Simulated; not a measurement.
# RuNaO2, a composed functional: a self-consistent calculation at fixed positions

Program: an electronic-structure code (development build), plane waves with its own PAW datasets. The cell is strained, with displaced atoms. It was generated, and needn't be a real material.

## Input

Lengths are in Å, energies in eV and positions fractional. Keys for the starting density, mixing and convergence are left out.

```yaml
crystal:
  lattice:
    - [1.537311, 2.50996, 0.015849]
    - [-1.532684, 2.507288, 0.027064]
    - [-0.02197, -1.627286, 5.659949]
  atoms:
    - { symbol: Ru, position: [0.50383, 0.463015, 0.495057], spin: 2.0 }
    - { symbol: Na, position: [0.003779, 0.983502, 0.988741] }
    - { symbol: O, position: [0.24364, 0.218783, 0.701574] }
    - { symbol: O, position: [0.787288, 0.746957, 0.299772] }
kpoints:
  mp_grid: { grid: [7, 7, 3], shift: [0, 0, 0] }
magnetization:
  spin_polarized: true
scf:
  occupations: { method: gaussian, width: 0.1453 }
hamiltonian:
  pseudopotentials: { kind: paw }
  xc: { preset: r2scan0, exx: 0.169 }
basis:
  ecutwfc: 500
```

## Result

- Free energy: -8514.5719 eV per cell, -2128.6430 eV per atom (its zero depends on the PAW datasets)
- Energy extrapolated to zero smearing: -8514.5714 eV per cell
- Valence electrons: 37
- k-points at the start of the run: 74
- Spin: collinear
- Total spin moment of the cell: about 1.0 μB

Electrons near each atom are the smooth valence density's integral over a sphere (radii in Å: Ru 1.40, Na 1.40, O 0.95). The spheres may overlap, only waves up to 11 Å⁻¹ are summed, and the values aren't ionic charges. The spin moments are the program's own, from other spheres that don't overlap.

| Atom | Electrons | Spin moment, μB |
|---|---|---|
| Ru 1 | 15.52 | 0.67 |
| Na 2 | 8.43 | 0.00 |
| O 3 | 5.77 | 0.07 |
| O 4 | 5.77 | 0.06 |

Long-wave Fourier components of the smooth valence density, as the integral over the cell of the density times exp(-iG·r), in electrons:

| h k l | d, Å | Re | Im |
|---|---|---|---|
| 0 0 1 | 5.673 | -8.97 | 0.17 |
| 0 0 2 | 2.837 | 8.30 | 1.54 |
| 0 1 0 | 2.592 | -1.14 | -1.19 |
| 1 0 0 | 2.591 | -0.94 | -0.06 |
| 1 0 -1 | 2.503 | 6.40 | -0.30 |
| 0 1 -1 | 2.490 | 6.33 | 0.94 |
| 1 1 -1 | 2.476 | -1.04 | -1.31 |
| 1 1 0 | 2.417 | 6.10 | 2.00 |
| 0 1 1 | 2.244 | 18.8 | 3.47 |
| 1 0 1 | 2.234 | 18.9 | -0.32 |
| 1 1 -2 | 2.145 | 18.2 | 0.73 |
| 1 0 -2 | 2.074 | 2.07 | -0.62 |
| 0 1 -2 | 2.060 | 2.49 | -0.89 |
| 1 1 1 | 2.035 | 2.66 | -0.59 |

A later search on this cell and these settings reached a state 15 meV per atom lower, so the state above isn't the ground state.
